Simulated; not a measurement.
# Na6Se8P2, PBE: a self-consistent calculation at fixed positions

Program: an electronic-structure code (development build), plane waves with its own PAW datasets. The cell is a crystal's, with a point defect. It was generated, and needn't be a real material.

## Input

Lengths are in Å, energies in eV and positions fractional. Keys for the starting density, mixing and convergence are left out.

```yaml
crystal:
  lattice:
    - [7.23834, 0.016782, 0.044944]
    - [0.016782, 7.175934, -0.080265]
    - [0.045748, -0.081701, 7.192552]
  atoms:
    - { symbol: Na, position: [0.003736, 0.518518, 0.431271] }
    - { symbol: Na, position: [0.515004, 0.009079, 0.575597] }
    - { symbol: Na, position: [0.516574, 0.009095, 0.083136] }
    - { symbol: Se, position: [0.010263, 0.501339, 0.926435] }
    - { symbol: Na, position: [0.003456, 0.004189, 0.987069] }
    - { symbol: Na, position: [0.505458, 0.508532, 0.489905] }
    - { symbol: P, position: [0.993344, 0.99319, 0.499803] }
    - { symbol: P, position: [0.492863, 0.489521, 0.990194] }
    - { symbol: Se, position: [0.296746, 0.35189, 0.173839] }
    - { symbol: Se, position: [0.342185, 0.679453, 0.829902] }
    - { symbol: Se, position: [0.690918, 0.656832, 0.146076] }
    - { symbol: Na, position: [0.66186, 0.29237, 0.841595] }
    - { symbol: Se, position: [0.827435, 0.145864, 0.318805] }
    - { symbol: Se, position: [0.84244, 0.816562, 0.675015] }
    - { symbol: Se, position: [0.179096, 0.84444, 0.337023] }
    - { symbol: Se, position: [0.148853, 0.20352, 0.665381] }
kpoints:
  mp_grid: { grid: [3, 3, 3], shift: [0.0, 0.5, 0.0] }
magnetization:
  spin_polarized: false
scf:
  occupations: { method: fermi_dirac }
  lower_state_search: "off"
hamiltonian:
  pseudopotentials: { kind: paw }
  xc: pbe
basis:
  ecutwfc: 420
```

## Result

- Free energy: -54187.3183 eV per cell, -3386.7074 eV per atom (its zero depends on the PAW datasets)
- Energy extrapolated to zero smearing: -54187.2072 eV per cell
- Valence electrons: 192
- k-points at the start of the run: 14
- Spin: not polarised

Electrons near each atom are the smooth valence density's integral over a sphere (radii in Å: Na 1.40, Se 1.40, P 1.39). The spheres may overlap, only waves up to 11 Å⁻¹ are summed, and the values aren't ionic charges.

| Atom | Electrons |
|---|---|
| Na 1 | 8.27 |
| Na 2 | 8.26 |
| Na 3 | 8.25 |
| Se 4 | 14.77 |
| Na 5 | 8.26 |
| Na 6 | 8.22 |
| P 7 | 5.62 |
| P 8 | 5.26 |
| Se 9 | 15.13 |
| Se 10 | 15.17 |
| Se 11 | 15.10 |
| Na 12 | 8.65 |
| Se 13 | 15.24 |
| Se 14 | 15.22 |
| Se 15 | 15.29 |
| Se 16 | 15.10 |

Long-wave Fourier components of the smooth valence density, as the integral over the cell of the density times exp(-iG·r), in electrons:

| h k l | d, Å | Re | Im |
|---|---|---|---|
| 1 0 0 | 7.238 | 14.8 | -5.07 |
| 0 0 1 | 7.191 | 4.94 | -2.05 |
| 0 1 0 | 7.175 | -4.61 | 6.06 |
| 0 1 -1 | 5.137 | -16.4 | 3.35 |
| 1 0 1 | 5.134 | -6.81 | 4.80 |
| 1 1 0 | 5.108 | 1.93 | 5.01 |
| 1 -1 0 | 5.083 | 13.2 | 11.7 |
| 1 0 -1 | 5.069 | -13.2 | -4.21 |
| 0 1 1 | 5.022 | -26.3 | 0.00 |
| 1 -1 1 | 4.200 | -8.32 | 2.74 |
| 1 1 -1 | 4.178 | -7.88 | 6.78 |
| 1 1 1 | 4.150 | -7.00 | -8.22 |
| 1 -1 -1 | 4.103 | 1.22 | 3.83 |
| 2 0 0 | 3.619 | 2.12 | -1.58 |

This state isn't known to be the ground state.
